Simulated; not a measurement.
# As2Ti2Be2, BLYP with spin-orbit coupling: a self-consistent calculation at fixed positions

Program: an electronic-structure code (development build), plane waves with its own PAW datasets. The cell is a known structure type with other elements put in, then strained and with its atoms displaced. It was generated, and needn't be a real material.

## Input

Lengths are in Å, energies in eV and positions fractional. Keys for the starting density, mixing and convergence are left out.

```yaml
crystal:
  lattice:
    - [3.791217, -0.04157, -0.006423]
    - [-0.04157, 3.752176, -0.00401]
    - [-0.010655, -0.006652, 6.190147]
  atoms:
    - { symbol: As, position: [0.024053, 0.549656, 0.763953] }
    - { symbol: As, position: [0.498006, 0.035507, 0.24963] }
    - { symbol: Ti, position: [0.986547, 0.486657, 0.325997] }
    - { symbol: Ti, position: [0.553589, 0.929084, 0.628559] }
    - { symbol: Be, position: [0.031583, 0.085559, 0.007471] }
    - { symbol: Be, position: [0.538049, 0.458946, 0.98546] }
kpoints:
  mp_grid: { grid: [5, 5, 3], shift: [0.0, 0.5, 0.5] }
magnetization:
  noncollinear: true
  spin_orbit: true
scf:
  occupations: { method: fermi_dirac, width: 0.1441 }
hamiltonian:
  pseudopotentials: { kind: paw_fr }
  xc: blyp
basis:
  ecutwfc: 420
```

## Result

- Free energy: -14931.9470 eV per cell, -2488.6578 eV per atom (its zero depends on the PAW datasets)
- Energy extrapolated to zero smearing: -14931.7774 eV per cell
- Valence electrons: 58
- k-points at the start of the run: 38
- Spin: spinor wavefunctions, with every site's spin moment under 0.01 μB

Electrons near each atom are the smooth valence density's integral over a sphere (radii in Å: As 1.40, Ti 1.40, Be 1.31). The spheres may overlap, only waves up to 11 Å⁻¹ are summed, and the values aren't ionic charges.

| Atom | Electrons |
|---|---|
| As 1 | 14.45 |
| As 2 | 14.52 |
| Ti 3 | 10.96 |
| Ti 4 | 11.03 |
| Be 5 | 2.06 |
| Be 6 | 2.03 |

Long-wave Fourier components of the smooth valence density, as its integral over the cell times exp(-iG·r), in electrons:

| h k l | d, Å | Re | Im |
|---|---|---|---|
| 0 0 1 | 6.190 | -7.88 | -1.73 |
| 1 0 0 | 3.791 | 0.32 | 1.80 |
| 0 1 0 | 3.752 | -0.65 | 3.23 |
| 1 0 -1 | 3.238 | 2.26 | -11.0 |
| 1 0 1 | 3.228 | 2.60 | 6.54 |
| 0 1 -1 | 3.211 | 6.41 | 6.15 |
| 0 1 1 | 3.205 | -10.9 | -10.8 |
| 0 0 2 | 3.095 | -23.8 | 0.45 |
| 1 -1 0 | 2.696 | -29.1 | 1.02 |
| 1 1 0 | 2.638 | -29.7 | 3.87 |
| 1 -1 -1 | 2.473 | 9.40 | -5.43 |
| 1 -1 1 | 2.471 | 1.78 | -0.89 |
| 1 1 -1 | 2.430 | 9.18 | -0.66 |
| 1 1 1 | 2.423 | 4.13 | 2.71 |

This state isn't known to be the ground state.
